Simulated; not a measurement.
# Sn2As4Zn2, PBE: a self-consistent calculation at fixed positions

Program: an electronic-structure code (development build), plane waves with its own PAW datasets. The cell matches entry 2310651 of the Crystallography Open Database, at 1.002 times its volume per atom.

## Input

Lengths are in Å, energies in eV and positions fractional. Keys for the starting density, mixing and convergence are left out.

```yaml
crystal:
  lattice:
    - [0.0, 5.855119, 0.0]
    - [5.855119, 0.0, 0.0]
    - [2.927559, 2.927559, -5.855119]
  atoms:
    - { symbol: Sn, position: [0.5, 0.5, 0.0] }
    - { symbol: Sn, position: [0.25, 0.75, 0.5] }
    - { symbol: As, position: [0.375, 0.362, 0.75] }
    - { symbol: As, position: [0.638, 0.125, 0.25] }
    - { symbol: As, position: [0.875, 0.888, 0.75] }
    - { symbol: As, position: [0.112, 0.625, 0.25] }
    - { symbol: Zn, position: [0.0, 0.0, 0.0] }
    - { symbol: Zn, position: [0.75, 0.25, 0.5] }
kpoints:
  mp_grid: { grid: [4, 4, 3], shift: [0.0, 0.0, 0.0] }
magnetization:
  spin_polarized: false
scf:
  occupations: { method: fermi_dirac }
  lower_state_search: "off"
hamiltonian:
  pseudopotentials: { kind: paw }
  xc: pbe
basis:
  ecutwfc: 420
```

## Result

- Free energy: -38112.3631 eV per cell, -4764.0454 eV per atom (its zero depends on the PAW datasets)
- Energy extrapolated to zero smearing: -38112.3568 eV per cell
- Valence electrons: 112
- k-points at the start of the run: 17
- Spin: not polarised

Electrons near each atom are the smooth valence density's integral over a sphere (radii in Å: Sn 1.40, As 1.40, Zn 1.40). The spheres may overlap, only waves up to 11 Å⁻¹ are summed, and the values aren't ionic charges.

| Atom | Electrons |
|---|---|
| Sn 1 | 12.40 |
| Sn 2 | 12.40 |
| As 3 | 14.21 |
| As 4 | 14.21 |
| As 5 | 14.21 |
| As 6 | 14.21 |
| Zn 7 | 11.36 |
| Zn 8 | 11.36 |

Long-wave Fourier components of the smooth valence density, as its integral over the cell times exp(-iG·r), in electrons:

| h k l | d, Å | Re | Im |
|---|---|---|---|
| 0 1 0 | 5.237 | 0.66 | -0.66 |
| 1 0 0 | 5.237 | 0.66 | 0.66 |
| 0 1 1 | 5.237 | 0.66 | 0.66 |
| 1 0 1 | 5.237 | 0.66 | -0.66 |
| 1 1 2 | 3.381 | 35.8 | -43.3 |
| 1 -1 1 | 3.381 | 35.8 | 43.3 |
| 1 -1 -1 | 3.381 | 35.8 | -43.3 |
| 1 1 0 | 3.381 | 35.8 | 43.3 |
| 0 1 2 | 3.248 | -1.05 | 1.05 |
| 0 1 -1 | 3.248 | -1.05 | -1.05 |
| 1 0 2 | 3.248 | -1.05 | -1.05 |
| 1 0 -1 | 3.248 | -1.05 | 1.05 |
| 0 0 2 | 2.928 | -7.05 | 0.00 |
| 0 2 1 | 2.928 | -6.81 | 0.00 |

This state isn't known to be the ground state.
